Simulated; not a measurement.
# Al2O2Cl2, a composed functional: a self-consistent calculation at fixed positions

Program: an electronic-structure code (development build), plane waves with its own PAW datasets. The cell is strained, with displaced atoms. It was generated, and needn't be a real material.

## Input

Lengths are in Å, energies in eV and positions fractional. Keys for the starting density, mixing and convergence are left out.

```yaml
crystal:
  lattice:
    - [3.674894, 0.018794, 0.014314]
    - [0.018743, 3.698941, -0.026124]
    - [0.030329, -0.055504, 7.854503]
  atoms:
    - { symbol: Al, position: [0.002686, 0.492236, 0.067348] }
    - { symbol: Al, position: [0.469926, 0.009967, 0.923529] }
    - { symbol: O, position: [0.015516, 0.004073, 0.941991] }
    - { symbol: O, position: [0.519433, 0.502584, 0.065388] }
    - { symbol: Cl, position: [0.994053, 0.993929, 0.309365] }
    - { symbol: Cl, position: [0.517587, 0.487634, 0.704397] }
kpoints:
  mp_grid: { grid: [5, 5, 3], shift: [0.0, 0.5, 0.0] }
magnetization:
  spin_polarized: false
scf:
  occupations: { method: fermi_dirac }
  lower_state_search: "off"
hamiltonian:
  pseudopotentials: { kind: paw }
  xc: { exchange: r2scan, correlation: pbe }
basis:
  ecutwfc: 500
```

## Result

- Free energy: -4393.3509 eV per cell, -732.2251 eV per atom (its zero depends on the PAW datasets)
- Energy extrapolated to zero smearing: -4393.3509 eV per cell
- Valence electrons: 32
- k-points at the start of the run: 38
- Spin: not polarised

Electrons near each atom are the smooth valence density's integral over a sphere (radii in Å: Al 1.40, O 0.95, Cl 1.28). The spheres may overlap, only waves up to 11 Å⁻¹ are summed, and the values aren't ionic charges.

| Atom | Electrons |
|---|---|
| Al 1 | 2.85 |
| Al 2 | 3.03 |
| O 3 | 5.90 |
| O 4 | 5.86 |
| Cl 5 | 6.21 |
| Cl 6 | 6.24 |

Long-wave Fourier components of the smooth valence density, as its integral over the cell times exp(-iG·r), in electrons:

| h k l | d, Å | Re | Im |
|---|---|---|---|
| 0 0 1 | 7.854 | 10.4 | -0.03 |
| 0 0 2 | 3.927 | 0.87 | 0.44 |
| 0 1 0 | 3.699 | 0.03 | -0.34 |
| 1 0 0 | 3.675 | 0.05 | 0.58 |
| 0 1 -1 | 3.365 | -0.82 | 3.52 |
| 1 0 1 | 3.338 | -0.05 | -4.62 |
| 0 1 1 | 3.328 | 0.27 | -3.65 |
| 1 0 -1 | 3.318 | -0.42 | 4.18 |
| 0 1 -2 | 2.712 | 0.62 | -9.78 |
| 1 0 2 | 2.694 | 1.41 | 8.54 |
| 0 1 2 | 2.674 | 0.50 | 9.68 |
| 1 0 -2 | 2.673 | -0.22 | -9.21 |
| 1 1 0 | 2.620 | 13.7 | -1.04 |
| 0 0 3 | 2.618 | 7.89 | -0.80 |

This state isn't known to be the ground state.
